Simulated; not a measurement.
# Ti2O4, PBE: a self-consistent calculation at fixed positions

Program: an electronic-structure code (development build), plane waves with its own PAW datasets. The cell is strained, with displaced atoms. It was generated, and needn't be a real material.

## Input

Lengths are in Å, energies in eV and positions fractional. Keys for the starting density, mixing and convergence are left out.

```yaml
crystal:
  lattice:
    - [-1.9550729, 1.85253311, 4.86642989]
    - [1.86463022, -1.91312228, 4.85456383]
    - [1.92317131, 1.88122069, -4.89051265]
  atoms:
    - { symbol: Ti, position: [0.00571917, 0.00101829, 0.00417467] }
    - { symbol: Ti, position: [0.75859101, 0.2449013, 0.50670232] }
    - { symbol: O, position: [0.17493298, 0.18306326, 0.00133585] }
    - { symbol: O, position: [0.93686398, 0.43140151, 0.51462344] }
    - { symbol: O, position: [0.56477782, 0.07127918, 0.49052172] }
    - { symbol: O, position: [0.81605231, 0.82356222, 0.99457857] }
kpoints:
  mp_grid: { grid: [5, 5, 7], shift: [0.5, 0.5, 0.0] }
magnetization:
  spin_polarized: false
scf:
  occupations: { method: fermi_dirac, width: 0.0762 }
  lower_state_search: "off"
hamiltonian:
  pseudopotentials: { kind: paw }
  xc: pbe
basis:
  ecutwfc: 420
```

## Result

- Free energy: -7273.6872 eV per cell, -1212.2812 eV per atom (its zero depends on the PAW datasets)
- Energy extrapolated to zero smearing: -7273.6872 eV per cell
- Valence electrons: 48
- k-points at the start of the run: 88
- Spin: not polarised

Electrons near each atom are the smooth valence density's integral over a sphere (radii in Å: Ti 1.40, O 0.95). The spheres may overlap, only waves up to 11 Å⁻¹ are summed, and the values aren't ionic charges.

| Atom | Electrons |
|---|---|
| Ti 1 | 12.76 |
| Ti 2 | 12.83 |
| O 3 | 5.90 |
| O 4 | 5.86 |
| O 5 | 5.90 |
| O 6 | 5.86 |

Long-wave Fourier components of the smooth valence density, as its integral over the cell times exp(-iG·r), in electrons:

| h k l | d, Å | Re | Im |
|---|---|---|---|
| 1 1 -1 | 4.859 | -0.10 | -0.27 |
| 1 0 -1 | 3.551 | 12.4 | -12.6 |
| 0 1 0 | 3.506 | 12.4 | -12.3 |
| 0 1 -1 | 3.500 | 11.7 | 12.8 |
| 1 0 0 | 3.470 | 12.6 | 11.6 |
| 1 -1 0 | 2.682 | 0.02 | 0.75 |
| 0 0 1 | 2.636 | 0.03 | 0.35 |
| 2 1 -2 | 2.485 | -1.58 | -1.91 |
| 1 2 -2 | 2.463 | -1.11 | 2.05 |
| 1 2 -1 | 2.439 | -1.92 | -1.52 |
| 2 1 -1 | 2.431 | -1.75 | 1.01 |
| 2 2 -2 | 2.430 | 8.02 | 0.06 |
| 2 0 -1 | 2.352 | 2.30 | -0.89 |
| 0 2 -1 | 2.344 | 2.70 | 0.96 |

This state isn't known to be the ground state.
